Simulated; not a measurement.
# CaMg2As2, RPBE: a self-consistent calculation at fixed positions

Program: an electronic-structure code (development build), plane waves with its own PAW datasets. The cell is a known structure type with other elements put in, at an estimated volume, with no exact symmetry. It was generated, and needn't be a real material.

## Input

Lengths are in Å, energies in eV and positions fractional. Keys for the starting density, mixing and convergence are left out.

```yaml
crystal:
  lattice:
    - [4.32898888, 0.17707651, -0.01191269]
    - [-2.01114109, 3.59624107, -0.03075444]
    - [-0.01937773, -0.06895209, 7.0503983]
  atoms:
    - { symbol: Ca, position: [0.9618, 0.972435, 0.011055] }
    - { symbol: Mg, position: [0.360859, 0.672142, 0.618111] }
    - { symbol: Mg, position: [0.714447, 0.350536, 0.370793] }
    - { symbol: As, position: [0.328993, 0.686403, 0.233743] }
    - { symbol: As, position: [0.689825, 0.383644, 0.752627] }
kpoints:
  mp_grid: { grid: [5, 5, 3], shift: [0.5, 0.5, 0.0] }
magnetization:
  spin_polarized: false
scf:
  occupations: { method: fermi_dirac }
hamiltonian:
  pseudopotentials: { kind: paw }
  xc: rpbe
basis:
  ecutwfc: 420
```

## Result

- Free energy: -15402.5052 eV per cell, -3080.5010 eV per atom (its zero depends on the PAW datasets)
- Energy extrapolated to zero smearing: -15402.5052 eV per cell
- Valence electrons: 60
- k-points at the start of the run: 38
- Spin: not polarised

Electrons near each atom are the smooth valence density's integral over a sphere (radii in Å: Ca 1.40, Mg 1.40, As 1.40). The spheres may overlap, only waves up to 11 Å⁻¹ are summed, and the values aren't ionic charges.

| Atom | Electrons |
|---|---|
| Ca 1 | 8.48 |
| Mg 2 | 9.06 |
| Mg 3 | 9.04 |
| As 4 | 14.27 |
| As 5 | 14.26 |

Long-wave Fourier components of the smooth valence density, as the integral over the cell of the density times exp(-iG·r), in electrons:

| h k l | d, Å | Re | Im |
|---|---|---|---|
| 0 0 1 | 7.049 | -2.72 | -0.95 |
| 1 0 0 | 3.864 | -10.2 | 3.82 |
| 0 1 0 | 3.675 | -14.7 | 4.64 |
| 1 -1 0 | 3.596 | -12.4 | -0.07 |
| 0 0 2 | 3.525 | -15.7 | -2.79 |
| 1 0 -1 | 3.409 | 20.7 | 1.17 |
| 1 0 1 | 3.369 | -0.52 | -1.43 |
| 0 1 -1 | 3.285 | 2.52 | 4.68 |
| 0 1 1 | 3.233 | 19.1 | -2.19 |
| 1 -1 1 | 3.211 | 20.1 | 4.06 |
| 1 -1 -1 | 3.196 | 0.86 | -4.24 |
| 1 0 -2 | 2.623 | 25.4 | -3.12 |
| 1 0 2 | 2.586 | -1.22 | 2.65 |
| 0 1 -2 | 2.569 | 1.73 | 0.49 |

This state isn't known to be the ground state.
